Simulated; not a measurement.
# IrO6Sr2Ca, PBE with spin-orbit coupling: a self-consistent calculation at fixed positions

Program: an electronic-structure code (development build), plane waves with its own PAW datasets. The cell is a known structure type with other elements put in, at an estimated volume. It was generated, and needn't be a real material.

## Input

Lengths are in Å, energies in eV and positions fractional. Keys for the starting density, mixing and convergence are left out.

```yaml
crystal:
  lattice:
    - [0.0, 4.093054, 4.093054]
    - [4.093054, 0.0, 4.093054]
    - [4.093054, 4.093054, 0.0]
  atoms:
    - { symbol: Ir, position: [0.5, 0.5, 0.5] }
    - { symbol: O, position: [0.7326, 0.2674, 0.2674] }
    - { symbol: O, position: [0.2674, 0.7326, 0.2674] }
    - { symbol: O, position: [0.2674, 0.7326, 0.7326] }
    - { symbol: O, position: [0.7326, 0.2674, 0.7326] }
    - { symbol: O, position: [0.2674, 0.2674, 0.7326] }
    - { symbol: O, position: [0.7326, 0.7326, 0.2674] }
    - { symbol: Sr, position: [0.25, 0.25, 0.25] }
    - { symbol: Sr, position: [0.75, 0.75, 0.75] }
    - { symbol: Ca, position: [0.0, 0.0, 0.0] }
kpoints:
  mp_grid: { grid: [4, 4, 4], shift: [0.0, 0.0, 0.0] }
magnetization:
  noncollinear: true
  spin_orbit: true
scf:
  occupations: { method: fermi_dirac, width: 0.0145 }
hamiltonian:
  pseudopotentials: { kind: paw_fr }
  xc: pbe
basis:
  ecutwfc: 420
```

## Result

- Free energy: -24284.4256 eV per cell, -2428.4426 eV per atom (its zero depends on the PAW datasets)
- Energy extrapolated to zero smearing: -24284.4237 eV per cell
- Valence electrons: 83
- k-points at the start of the run: 8
- Spin: spinor wavefunctions, with every site's spin moment under 0.01 μB

Electrons near each atom are the smooth valence density's integral over a sphere (radii in Å: Ir 1.40, O 0.95, Sr 1.40, Ca 1.40). The spheres may overlap, only waves up to 11 Å⁻¹ are summed, and the values aren't ionic charges.

| Atom | Electrons |
|---|---|
| Ir 1 | 17.14 |
| O 2 | 5.71 |
| O 3 | 5.71 |
| O 4 | 5.71 |
| O 5 | 5.71 |
| O 6 | 5.71 |
| O 7 | 5.71 |
| Sr 8 | 7.97 |
| Sr 9 | 7.97 |
| Ca 10 | 9.05 |

Long-wave Fourier components of the smooth valence density, as the integral over the cell of the density times exp(-iG·r), in electrons:

| h k l | d, Å | Re | Im |
|---|---|---|---|
| 0 0 1 | 4.726 | -9.03 | 0.00 |
| 0 1 0 | 4.726 | -9.03 | 0.00 |
| 1 0 0 | 4.726 | -9.03 | 0.00 |
| 1 1 1 | 4.726 | -9.03 | 0.00 |
| 0 1 1 | 4.093 | 17.5 | 0.00 |
| 1 0 1 | 4.093 | 17.5 | 0.00 |
| 1 1 0 | 4.093 | 17.5 | 0.00 |
| 0 1 -1 | 2.894 | 15.2 | 0.00 |
| 1 0 -1 | 2.894 | 15.2 | 0.00 |
| 1 1 2 | 2.894 | 15.2 | 0.00 |
| 1 -1 0 | 2.894 | 15.2 | 0.00 |
| 1 2 1 | 2.894 | 15.2 | 0.00 |
| 2 1 1 | 2.894 | 15.2 | 0.00 |
| 1 1 -1 | 2.468 | -2.26 | 0.00 |

This state isn't known to be the ground state.
